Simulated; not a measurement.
# Dy2Co2As2O2, a composed functional: a self-consistent calculation at fixed positions

Program: an electronic-structure code (development build), plane waves with its own PAW datasets. The cell is a known structure type with other elements put in, then strained and with its atoms displaced. It was generated, and needn't be a real material.

## Input

Lengths are in Å, energies in eV and positions fractional. Keys for the starting density, mixing and convergence are left out.

```yaml
crystal:
  lattice:
    - [3.878309, 0.016375, 0.006795]
    - [0.016325, 3.934415, -0.050516]
    - [0.013529, -0.100894, 7.784239]
  atoms:
    - { symbol: Dy, position: [0.246539, 0.257174, 0.11864] }
    - { symbol: Dy, position: [0.779614, 0.795861, 0.864151] }
    - { symbol: Co, position: [0.747453, 0.256851, 0.491671] }
    - { symbol: Co, position: [0.247025, 0.75803, 0.49481] }
    - { symbol: As, position: [0.24257, 0.260671, 0.675652] }
    - { symbol: As, position: [0.74159, 0.727419, 0.31421] }
    - { symbol: O, position: [0.728997, 0.303558, 0.006688] }
    - { symbol: O, position: [0.274406, 0.743802, 0.997605] }
kpoints:
  mp_grid: { grid: [5, 5, 3], shift: [0.5, 0.5, 0.5] }
magnetization:
  spin_polarized: false
scf:
  occupations: { method: fermi_dirac }
  lower_state_search: "off"
hamiltonian:
  pseudopotentials: { kind: paw }
  xc: { exchange: rpbe, correlation: lda }
total_charge: 1
basis:
  ecutwfc: 420
```

## Result

- Free energy: -42672.5712 eV per cell, -5334.0714 eV per atom (its zero depends on the PAW datasets)
- Energy extrapolated to zero smearing: -42672.1032 eV per cell
- Valence electrons: 115
- k-points at the start of the run: 38
- Spin: not polarised

Electrons near each atom are the smooth valence density's integral over a sphere (radii in Å: Dy 1.40, Co 1.39, As 1.40, O 0.95). The spheres may overlap, only waves up to 11 Å⁻¹ are summed, and the values aren't ionic charges.

| Atom | Electrons |
|---|---|
| Dy 1 | 18.17 |
| Dy 2 | 18.00 |
| Co 3 | 16.70 |
| Co 4 | 16.70 |
| As 5 | 14.21 |
| As 6 | 14.20 |
| O 7 | 5.79 |
| O 8 | 5.79 |

Long-wave Fourier components of the smooth valence density, as its integral over the cell times exp(-iG·r), in electrons:

| h k l | d, Å | Re | Im |
|---|---|---|---|
| 0 0 1 | 7.782 | -6.95 | -0.52 |
| 0 1 0 | 3.933 | -0.68 | -0.42 |
| 0 0 2 | 3.891 | 22.6 | 1.06 |
| 1 0 0 | 3.878 | 1.57 | -0.26 |
| 0 1 -1 | 3.547 | 1.45 | -4.84 |
| 1 0 1 | 3.476 | 1.16 | 2.16 |
| 0 1 1 | 3.474 | 0.93 | 3.76 |
| 1 0 -1 | 3.466 | -0.21 | -3.33 |
| 0 1 -2 | 2.803 | 37.4 | -6.69 |
| 1 1 0 | 2.773 | -8.69 | 1.98 |
| 1 0 2 | 2.752 | -39.3 | -2.27 |
| 1 -1 0 | 2.750 | 10.4 | -0.42 |
| 1 0 -2 | 2.742 | 36.4 | -4.69 |
| 0 1 2 | 2.731 | -38.0 | 0.45 |

This state isn't known to be the ground state.
